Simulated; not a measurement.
# Os4Co4Er4, a composed functional: a self-consistent calculation at fixed positions

Program: an electronic-structure code (development build), plane waves with its own PAW datasets. The cell is a known structure type with other elements put in, at an estimated volume. It was generated, and needn't be a real material.

## Input

Lengths are in Å, energies in eV and positions fractional. Keys for the starting density, mixing and convergence are left out.

```yaml
crystal:
  lattice:
    - [6.579717, 0.0, 0.0]
    - [0.0, 4.165363, 0.0]
    - [0.0, 0.0, 6.898419]
  atoms:
    - { symbol: Os, position: [0.756, 0.25, 0.623] }
    - { symbol: Os, position: [0.744, 0.75, 0.123] }
    - { symbol: Os, position: [0.256, 0.25, 0.877] }
    - { symbol: Os, position: [0.244, 0.75, 0.377] }
    - { symbol: Co, position: [0.142, 0.25, 0.561] }
    - { symbol: Co, position: [0.358, 0.75, 0.061] }
    - { symbol: Co, position: [0.642, 0.25, 0.939] }
    - { symbol: Co, position: [0.858, 0.75, 0.439] }
    - { symbol: Er, position: [0.021, 0.25, 0.18] }
    - { symbol: Er, position: [0.479, 0.75, 0.68] }
    - { symbol: Er, position: [0.521, 0.25, 0.32] }
    - { symbol: Er, position: [0.979, 0.75, 0.82] }
kpoints:
  mp_grid: { grid: [3, 4, 3], shift: [0.5, 0.5, 0.0] }
magnetization:
  spin_polarized: false
scf:
  occupations: { method: fermi_dirac }
  lower_state_search: "off"
hamiltonian:
  pseudopotentials: { kind: paw }
  xc:
    exchange: { pbe: { weight: 1.0, kappa: 0.734, mu: 0.1613 } }
    correlation: { pbe: { weight: 1.0, beta: 0.0694 } }
basis:
  ecutwfc: 420
```

## Result

- Free energy: -113607.7843 eV per cell, -9467.3154 eV per atom (its zero depends on the PAW datasets)
- Energy extrapolated to zero smearing: -113606.8180 eV per cell
- Valence electrons: 220
- k-points at the start of the run: 8
- Spin: not polarised

Electrons near each atom are the smooth valence density's integral over a sphere (radii in Å: Os 1.40, Co 1.39, Er 1.40). The spheres may overlap, only waves up to 11 Å⁻¹ are summed, and the values aren't ionic charges.

| Atom | Electrons |
|---|---|
| Os 1 | 15.08 |
| Os 2 | 15.08 |
| Os 3 | 15.08 |
| Os 4 | 15.08 |
| Co 5 | 17.09 |
| Co 6 | 17.09 |
| Co 7 | 17.09 |
| Co 8 | 17.09 |
| Er 9 | 20.43 |
| Er 10 | 20.43 |
| Er 11 | 20.43 |
| Er 12 | 20.43 |

Long-wave Fourier components of the smooth valence density, as its integral over the cell times exp(-iG·r), in electrons:

| h k l | d, Å | Re | Im |
|---|---|---|---|
| 1 0 1 | 4.761 | -5.25 | 0.00 |
| 1 0 -1 | 4.761 | -5.25 | 0.00 |
| 0 1 1 | 3.566 | -8.27 | 0.00 |
| 0 1 -1 | 3.566 | 8.27 | 0.00 |
| 0 0 2 | 3.449 | -0.59 | 0.00 |
| 2 0 0 | 3.290 | 8.74 | 0.00 |
| 1 1 1 | 3.135 | 6.65 | 0.00 |
| 1 1 -1 | 3.135 | 6.65 | 0.00 |
| 1 -1 1 | 3.135 | -6.65 | 0.00 |
| 1 -1 -1 | 3.135 | -6.65 | 0.00 |
| 1 0 2 | 3.055 | 3.53 | 0.00 |
| 1 0 -2 | 3.055 | -3.53 | 0.00 |
| 2 0 1 | 2.970 | 2.80 | 0.00 |
| 2 0 -1 | 2.970 | -2.80 | 0.00 |

This state isn't known to be the ground state.
